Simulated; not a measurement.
# Sr4Zn4As6, r2SCAN: a self-consistent calculation at fixed positions

Program: an electronic-structure code (development build), plane waves with its own PAW datasets. The cell matches entry 4328428 of the Crystallography Open Database, at 1.024 times its volume per atom.

## Input

Lengths are in Å, energies in eV and positions fractional. Keys for the starting density, mixing and convergence are left out.

```yaml
crystal:
  lattice:
    - [0.0, 4.309073, 0.0]
    - [8.169842, -2.154536, 0.0]
    - [-1.041499, 2.154536, -9.714362]
  atoms:
    - { symbol: Sr, position: [0.26694, 0.86979, 0.33591] }
    - { symbol: Sr, position: [0.73306, 0.13021, 0.66409] }
    - { symbol: Sr, position: [0.39248, 0.73675, 0.95179] }
    - { symbol: Sr, position: [0.60752, 0.26325, 0.04821] }
    - { symbol: Zn, position: [0.03802, 0.76172, 0.68568] }
    - { symbol: Zn, position: [0.96198, 0.23828, 0.31432] }
    - { symbol: Zn, position: [0.4113, 0.4737, 0.6511] }
    - { symbol: Zn, position: [0.5887, 0.5263, 0.3489] }
    - { symbol: As, position: [0.07517, 0.02567, 0.87533] }
    - { symbol: As, position: [0.92483, 0.97433, 0.12467] }
    - { symbol: As, position: [0.15194, 0.50662, 0.20274] }
    - { symbol: As, position: [0.84806, 0.49338, 0.79726] }
    - { symbol: As, position: [0.3892, 0.23654, 0.45814] }
    - { symbol: As, position: [0.6108, 0.76346, 0.54186] }
kpoints:
  mp_grid: { grid: [5, 3, 2], shift: [0.0, 0.0, 0.5] }
magnetization:
  spin_polarized: false
scf:
  occupations: { method: fermi_dirac }
  lower_state_search: "off"
hamiltonian:
  pseudopotentials: { kind: paw }
  xc: r2scan
basis:
  ecutwfc: 500
```

## Result

- Free energy: -56723.9369 eV per cell, -4051.7098 eV per atom (its zero depends on the PAW datasets)
- Energy extrapolated to zero smearing: -56723.9294 eV per cell
- Valence electrons: 178
- k-points at the start of the run: 15
- Spin: not polarised

Electrons near each atom are the smooth valence density's integral over a sphere (radii in Å: Sr 1.40, Zn 1.40, As 1.40). The spheres may overlap, only waves up to 11 Å⁻¹ are summed, and the values aren't ionic charges.

| Atom | Electrons |
|---|---|
| Sr 1 | 8.06 |
| Sr 2 | 8.06 |
| Sr 3 | 8.02 |
| Sr 4 | 8.02 |
| Zn 5 | 11.24 |
| Zn 6 | 11.24 |
| Zn 7 | 11.21 |
| Zn 8 | 11.21 |
| As 9 | 14.13 |
| As 10 | 14.13 |
| As 11 | 14.22 |
| As 12 | 14.22 |
| As 13 | 14.23 |
| As 14 | 14.23 |

Long-wave Fourier components of the smooth valence density, as its integral over the cell times exp(-iG·r), in electrons:

| h k l | d, Å | Re | Im |
|---|---|---|---|
| 0 0 1 | 9.714 | -13.4 | 0.00 |
| 0 1 0 | 8.123 | -8.19 | 0.00 |
| 0 1 -1 | 6.587 | 28.6 | 0.00 |
| 0 1 1 | 5.928 | -0.78 | 0.00 |
| 0 0 2 | 4.857 | -14.9 | 0.00 |
| 0 1 -2 | 4.380 | 10.3 | 0.00 |
| 1 -1 1 | 4.096 | 8.14 | 0.00 |
| 1 0 0 | 4.096 | 8.14 | 0.00 |
| 0 2 0 | 4.062 | 9.14 | 0.00 |
| 1 -1 0 | 4.050 | 19.6 | 0.00 |
| 1 0 1 | 4.050 | 19.6 | 0.00 |
| 0 1 2 | 3.986 | 34.2 | 0.00 |
| 0 2 -1 | 3.898 | 25.5 | 0.00 |
| 0 2 1 | 3.613 | 35.2 | 0.00 |

This state isn't known to be the ground state.
